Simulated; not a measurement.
# MoKRb2F6, PBE +U: a self-consistent calculation at fixed positions

Program: an electronic-structure code (development build), plane waves with its own PAW datasets. The cell is a slab in vacuum. It was generated, and needn't be a real material.

## Input

Lengths are in Å, energies in eV and positions fractional. Keys for the starting density, mixing and convergence are left out.

```yaml
crystal:
  lattice:
    - [9.045893, 0.0, 0.0]
    - [0.060954, -6.373426, 0.0]
    - [0.0, 0.0, 18.82072652]
  atoms:
    - { symbol: Mo, position: [0.377457, 0.39515, 0.54536842], spin: 2.0 }
    - { symbol: K, position: [0.878058, 0.387876, 0.54635312] }
    - { symbol: Rb, position: [0.636352, 0.892492, 0.54813844] }
    - { symbol: Rb, position: [0.141599, 0.901048, 0.54837025] }
    - { symbol: F, position: [0.878245, 0.105315, 0.45162975] }
    - { symbol: F, position: [0.401392, 0.610582, 0.47290167] }
    - { symbol: F, position: [0.386939, 0.158237, 0.46632335] }
    - { symbol: F, position: [0.877089, 0.645792, 0.4527849] }
    - { symbol: F, position: [0.615024, 0.393396, 0.54404866] }
    - { symbol: F, position: [0.155074, 0.380938, 0.54127279] }
kpoints:
  mp_grid: { grid: [2, 3, 1], shift: [0.0, 0.5, 0.0] }
magnetization:
  spin_polarized: true
scf:
  occupations: { method: fermi_dirac }
hamiltonian:
  pseudopotentials: { kind: paw }
  xc: pbe
  hubbard:
    sites: [{ species: Mo, l: d, u_eff: 3.16 }]
    projectors: all-electron-ortho-atomic
efield:
  axis: 3
  dipole_correction: true
  amplitude: 0.15
basis:
  ecutwfc: 420
```

## Result

- Free energy: -17877.8940 eV per cell, -1787.7894 eV per atom (its zero depends on the PAW datasets)
- Energy extrapolated to zero smearing: -17877.8265 eV per cell
- Valence electrons: 83
- k-points at the start of the run: 4
- Spin: collinear
- Total spin moment of the cell: about 3.0 μB

Electrons near each atom are the smooth valence density's integral over a sphere (radii in Å: Mo 1.40, K 1.40, Rb 1.40, F 0.96). The spheres may overlap, only waves up to 11 Å⁻¹ are summed, and the values aren't ionic charges. The spin moments are the program's own, from other spheres that don't overlap.

| Atom | Electrons | Spin moment, μB |
|---|---|---|
| Mo 1 | 12.48 | 1.56 |
| K 2 | 7.92 | 0.00 |
| Rb 3 | 7.42 | 0.01 |
| Rb 4 | 7.42 | 0.01 |
| F 5 | 6.54 | -0.23 |
| F 6 | 6.67 | 0.04 |
| F 7 | 6.62 | 0.01 |
| F 8 | 6.55 | -0.23 |
| F 9 | 6.68 | 0.03 |
| F 10 | 6.70 | 0.04 |

Eigenvalues of the Hubbard occupation matrices (spin up; spin down):

- Mo 1 4d: 0.25 0.36 0.97 0.98 0.99; 0.09 0.10 0.11 0.17 0.21

Long-wave Fourier components of the smooth valence density, as its integral over the cell times exp(-iG·r), in electrons:

| h k l | d, Å | Re | Im |
|---|---|---|---|
| 0 0 1 | 18.821 | -78.8 | 7.92 |
| 0 0 2 | 9.410 | 67.2 | -14.1 |
| 1 0 0 | 9.046 | -5.59 | -3.20 |
| 1 0 1 | 8.153 | 7.98 | 0.86 |
| 1 0 -1 | 8.153 | 3.07 | 5.63 |
| 1 0 2 | 6.521 | -9.81 | 0.79 |
| 1 0 -2 | 6.521 | -1.01 | -7.64 |
| 0 1 0 | 6.373 | -14.4 | -12.5 |
| 0 0 3 | 6.274 | -50.4 | 17.5 |
| 0 1 1 | 6.037 | 16.9 | 7.95 |
| 0 1 -1 | 6.037 | 10.7 | 15.9 |
| 0 1 2 | 5.277 | -18.1 | -2.93 |
| 0 1 -2 | 5.277 | -6.50 | -17.9 |
| 1 1 0 | 5.234 | 1.19 | 7.36 |

This state isn't known to be the ground state.
